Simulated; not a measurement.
# Mg2Na2Sb2, PBE: a self-consistent calculation at fixed positions

Program: an electronic-structure code (development build), plane waves with its own PAW datasets. The cell matches entry 9008323 of the Crystallography Open Database, at 1.010 times its volume per atom.

## Input

Lengths are in Å, energies in eV and positions fractional. Keys for the starting density, mixing and convergence are left out.

```yaml
crystal:
  lattice:
    - [4.668771, 0.0, 0.0]
    - [0.0, 4.668771, 0.0]
    - [0.0, 0.0, 7.665896]
  atoms:
    - { symbol: Mg, position: [0.0, 0.0, 0.0] }
    - { symbol: Mg, position: [0.5, 0.5, 0.0] }
    - { symbol: Na, position: [0.5, 0.0, 0.63839] }
    - { symbol: Na, position: [0.0, 0.5, 0.36161] }
    - { symbol: Sb, position: [0.5, 0.0, 0.22429] }
    - { symbol: Sb, position: [0.0, 0.5, 0.77571] }
kpoints:
  mp_grid: { grid: [4, 4, 3], shift: [0.5, 0.5, 0.0] }
magnetization:
  spin_polarized: false
scf:
  occupations: { method: fermi_dirac, width: 0.0145 }
  lower_state_search: "off"
hamiltonian:
  pseudopotentials: { kind: paw }
  xc: pbe
basis:
  ecutwfc: 420
```

## Result

- Free energy: -19792.6275 eV per cell, -3298.7712 eV per atom (its zero depends on the PAW datasets)
- Energy extrapolated to zero smearing: -19792.6275 eV per cell
- Valence electrons: 68
- k-points at the start of the run: 6
- Spin: not polarised

Electrons near each atom are the smooth valence density's integral over a sphere (radii in Å: Mg 1.40, Na 1.40, Sb 1.40). The spheres may overlap, only waves up to 11 Å⁻¹ are summed, and the values aren't ionic charges.

| Atom | Electrons |
|---|---|
| Mg 1 | 8.91 |
| Mg 2 | 8.91 |
| Na 3 | 8.20 |
| Na 4 | 8.20 |
| Sb 5 | 13.21 |
| Sb 6 | 13.21 |

Long-wave Fourier components of the smooth valence density, as its integral over the cell times exp(-iG·r), in electrons:

| h k l | d, Å | Re | Im |
|---|---|---|---|
| 0 0 1 | 7.666 | 12.1 | 0.00 |
| 0 1 1 | 3.987 | 0.00 | -10.5 |
| 0 1 -1 | 3.987 | 0.00 | 10.5 |
| 1 0 1 | 3.987 | 0.00 | 10.5 |
| 1 0 -1 | 3.987 | 0.00 | -10.5 |
| 0 0 2 | 3.833 | -7.11 | 0.00 |
| 1 1 0 | 3.301 | -18.3 | 0.00 |
| 1 -1 0 | 3.301 | -18.3 | 0.00 |
| 1 1 1 | 3.032 | 19.9 | 0.00 |
| 1 1 -1 | 3.032 | 19.9 | 0.00 |
| 1 -1 1 | 3.032 | 19.9 | 0.00 |
| 1 -1 -1 | 3.032 | 19.9 | 0.00 |
| 0 1 2 | 2.962 | 0.00 | -18.7 |
| 0 1 -2 | 2.962 | 0.00 | 18.7 |

This state isn't known to be the ground state.
